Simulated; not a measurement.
# Y2BaNiO5, a composed functional: a self-consistent calculation at fixed positions

Program: an electronic-structure code (development build), plane waves with its own PAW datasets. The cell is a slab in vacuum. It was generated, and needn't be a real material.

## Input

Lengths are in Å, energies in eV and positions fractional. Keys for the starting density, mixing and convergence are left out.

```yaml
crystal:
  lattice:
    - [6.638283, 0.0, 0.0]
    - [1.182739, -3.689632, 0.0]
    - [0.0, 0.0, 21.58716518]
  atoms:
    - { symbol: "Y", position: [0.903346, 0.032926, 0.53843996] }
    - { symbol: "Y", position: [0.512836, 0.735302, 0.44102487] }
    - { symbol: Ba, position: [0.425398, 0.679189, 0.60624751] }
    - { symbol: Ni, position: [0.256879, 0.340421, 0.48346782] }
    - { symbol: O, position: [0.306478, 0.344736, 0.39375249] }
    - { symbol: O, position: [0.55059, 0.240809, 0.51198438] }
    - { symbol: O, position: [0.063255, 0.39646, 0.58512447] }
    - { symbol: O, position: [0.878613, 0.476524, 0.46214791] }
    - { symbol: O, position: [0.217645, 0.881957, 0.48827607] }
kpoints:
  mp_grid: { grid: [3, 5, 1], shift: [0.0, 0.5, 0.0] }
magnetization:
  spin_polarized: true
scf:
  occupations: { method: fermi_dirac, width: 0.0249 }
hamiltonian:
  pseudopotentials: { kind: paw }
  xc: { exchange: r2scan, correlation: pbe }
efield:
  axis: 3
  dipole_correction: true
basis:
  ecutwfc: 500
```

## Result

- Free energy: -22376.2349 eV per cell, -2486.2483 eV per atom (its zero depends on the PAW datasets)
- Energy extrapolated to zero smearing: -22376.2322 eV per cell
- Valence electrons: 80
- k-points at the start of the run: 8
- Spin: collinear
- Total spin moment of the cell: about 2.0 μB

Electrons near each atom are the smooth valence density's integral over a sphere (radii in Å: Y 1.40, Ba 1.40, Ni 1.38, O 0.95). The spheres may overlap, only waves up to 11 Å⁻¹ are summed, and the values aren't ionic charges. The spin moments are the program's own, from other spheres that don't overlap.

| Atom | Electrons | Spin moment, μB |
|---|---|---|
| Y 1 | 8.88 | 0.01 |
| Y 2 | 8.89 | 0.00 |
| Ba 3 | 7.35 | 0.03 |
| Ni 4 | 17.99 | 1.31 |
| O 5 | 5.52 | -0.03 |
| O 6 | 5.73 | 0.06 |
| O 7 | 5.60 | 0.03 |
| O 8 | 5.59 | 0.06 |
| O 9 | 5.81 | 0.03 |

Long-wave Fourier components of the smooth valence density, as its integral over the cell times exp(-iG·r), in electrons:

| h k l | d, Å | Re | Im |
|---|---|---|---|
| 0 0 1 | 21.587 | -73.5 | 0.66 |
| 0 0 2 | 10.794 | 57.0 | 0.40 |
| 0 0 3 | 7.196 | -37.0 | -3.41 |
| 1 0 0 | 6.321 | -5.28 | -21.8 |
| 1 0 1 | 6.067 | 1.31 | 23.0 |
| 1 0 -1 | 6.067 | 6.47 | 16.3 |
| 1 0 2 | 5.455 | 4.05 | -21.0 |
| 1 0 -2 | 5.455 | -5.36 | -7.84 |
| 0 0 4 | 5.397 | 20.2 | 7.20 |
| 1 0 3 | 4.749 | -8.52 | 17.5 |
| 1 0 -3 | 4.749 | 3.80 | -0.47 |
| 0 0 5 | 4.317 | -10.3 | -10.4 |
| 1 0 4 | 4.104 | 10.5 | -14.5 |
| 1 0 -4 | 4.104 | -3.59 | 4.92 |

This state isn't known to be the ground state.
